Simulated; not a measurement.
# Sb2YbZn2, a composed functional: a self-consistent calculation at fixed positions

Program: an electronic-structure code (development build), plane waves with its own PAW datasets. The cell is a known structure type with other elements put in, then strained and with its atoms displaced. It was generated, and needn't be a real material.

## Input

Lengths are in Å, energies in eV and positions fractional. Keys for the starting density, mixing and convergence are left out.

```yaml
crystal:
  lattice:
    - [4.796533, 0.027458, 0.090523]
    - [-2.374487, 3.995796, -0.050339]
    - [0.146784, -0.009507, 7.690257]
  atoms:
    - { symbol: Sb, position: [0.652758, 0.351474, 0.242281] }
    - { symbol: Sb, position: [0.353697, 0.700777, 0.781275] }
    - { symbol: Yb, position: [0.039082, 0.007523, 0.986506] }
    - { symbol: Zn, position: [0.708221, 0.397024, 0.637058] }
    - { symbol: Zn, position: [0.344252, 0.603185, 0.354562] }
kpoints:
  mp_grid: { grid: [4, 5, 3], shift: [0.5, 0.0, 0.5] }
magnetization:
  spin_polarized: false
scf:
  occupations: { method: fermi_dirac }
  lower_state_search: "off"
hamiltonian:
  pseudopotentials: { kind: paw }
  xc:
    exchange: { pbe: { weight: 1.0, kappa: 1.261, mu: 0.1105 } }
    correlation: pbe
basis:
  ecutwfc: 420
```

## Result

- Free energy: -32963.7462 eV per cell, -6592.7492 eV per atom (its zero depends on the PAW datasets)
- Energy extrapolated to zero smearing: -32963.6956 eV per cell
- Valence electrons: 78
- k-points at the start of the run: 30
- Spin: not polarised

Electrons near each atom are the smooth valence density's integral over a sphere (radii in Å: Sb 1.40, Yb 1.40, Zn 1.40). The spheres may overlap, only waves up to 11 Å⁻¹ are summed, and the values aren't ionic charges.

| Atom | Electrons |
|---|---|
| Sb 1 | 13.16 |
| Sb 2 | 13.12 |
| Yb 3 | 21.97 |
| Zn 4 | 10.89 |
| Zn 5 | 11.03 |

Long-wave Fourier components of the smooth valence density, as the integral over the cell of the density times exp(-iG·r), in electrons:

| h k l | d, Å | Re | Im |
|---|---|---|---|
| 0 0 1 | 7.686 | 11.3 | 1.28 |
| 1 0 0 | 4.136 | -2.50 | -3.10 |
| 1 -1 0 | 4.093 | 4.69 | -4.54 |
| 0 1 0 | 4.009 | -6.20 | 0.77 |
| 0 0 2 | 3.843 | -5.90 | 5.99 |
| 1 0 1 | 3.691 | 24.9 | -3.22 |
| 1 -1 1 | 3.665 | 15.0 | -5.73 |
| 1 0 -1 | 3.595 | 16.7 | -10.2 |
| 1 -1 -1 | 3.563 | 22.5 | 0.78 |
| 0 1 -1 | 3.559 | 35.0 | -3.85 |
| 0 1 1 | 3.551 | 17.2 | 5.63 |
| 1 0 2 | 2.860 | 44.7 | -5.17 |
| 1 -1 2 | 2.850 | 4.91 | 1.19 |
| 0 1 -2 | 2.778 | 38.3 | -4.21 |

This state isn't known to be the ground state.
